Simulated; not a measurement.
# As2Zr2Be2, PBE: a self-consistent calculation at fixed positions

Program: an electronic-structure code (development build), plane waves with its own PAW datasets. The cell is a known structure type with other elements put in, at an estimated volume, with no exact symmetry. It was generated, and needn't be a real material.

## Input

Lengths are in Å, energies in eV and positions fractional. Keys for the starting density, mixing and convergence are left out.

```yaml
crystal:
  lattice:
    - [3.8819914, -0.01168293, -0.01682266]
    - [-0.01168293, 3.89466032, -0.02469576]
    - [-0.02790623, -0.04096578, 6.4769218]
  atoms:
    - { symbol: As, position: [0.995453, 0.499056, 0.775372] }
    - { symbol: As, position: [0.480981, 0.002754, 0.213106] }
    - { symbol: Zr, position: [0.978506, 0.506581, 0.358102] }
    - { symbol: Zr, position: [0.50024, 0.002872, 0.64061] }
    - { symbol: Be, position: [0.996956, 0.994474, 0.008525] }
    - { symbol: Be, position: [0.491262, 0.495433, 0.00281] }
kpoints:
  mp_grid: { grid: [5, 5, 3], shift: [0.0, 0.0, 0.0] }
magnetization:
  spin_polarized: false
scf:
  occupations: { method: gaussian, width: 0.0529 }
  lower_state_search: "off"
hamiltonian:
  pseudopotentials: { kind: paw }
  xc: pbe
basis:
  ecutwfc: 420
```

## Result

- Free energy: -18267.6015 eV per cell, -3044.6002 eV per atom (its zero depends on the PAW datasets)
- Energy extrapolated to zero smearing: -18267.5988 eV per cell
- Valence electrons: 58
- k-points at the start of the run: 38
- Spin: not polarised

Electrons near each atom are the smooth valence density's integral over a sphere (radii in Å: As 1.40, Zr 1.40, Be 1.31). The spheres may overlap, only waves up to 11 Å⁻¹ are summed, and the values aren't ionic charges.

| Atom | Electrons |
|---|---|
| As 1 | 14.33 |
| As 2 | 14.37 |
| Zr 3 | 10.06 |
| Zr 4 | 10.04 |
| Be 5 | 1.92 |
| Be 6 | 1.91 |

Long-wave Fourier components of the smooth valence density, as its integral over the cell times exp(-iG·r), in electrons:

| h k l | d, Å | Re | Im |
|---|---|---|---|
| 0 0 1 | 6.476 | -4.46 | 0.03 |
| 0 1 0 | 3.894 | 0.00 | -0.08 |
| 1 0 0 | 3.882 | 0.02 | -0.02 |
| 0 1 -1 | 3.356 | 0.52 | 10.6 |
| 1 0 -1 | 3.342 | 0.19 | -11.5 |
| 0 1 1 | 3.319 | 0.91 | -10.9 |
| 1 0 1 | 3.317 | -1.52 | 9.82 |
| 0 0 2 | 3.238 | -20.6 | -1.54 |
| 1 -1 0 | 2.758 | -28.6 | -2.55 |
| 1 1 0 | 2.741 | -28.6 | -1.62 |
| 1 -1 1 | 2.540 | 1.49 | -0.01 |
| 1 1 -1 | 2.538 | 4.10 | 0.18 |
| 1 -1 -1 | 2.535 | 4.62 | 0.50 |
| 1 1 1 | 2.511 | 1.99 | -0.18 |

This state isn't known to be the ground state.
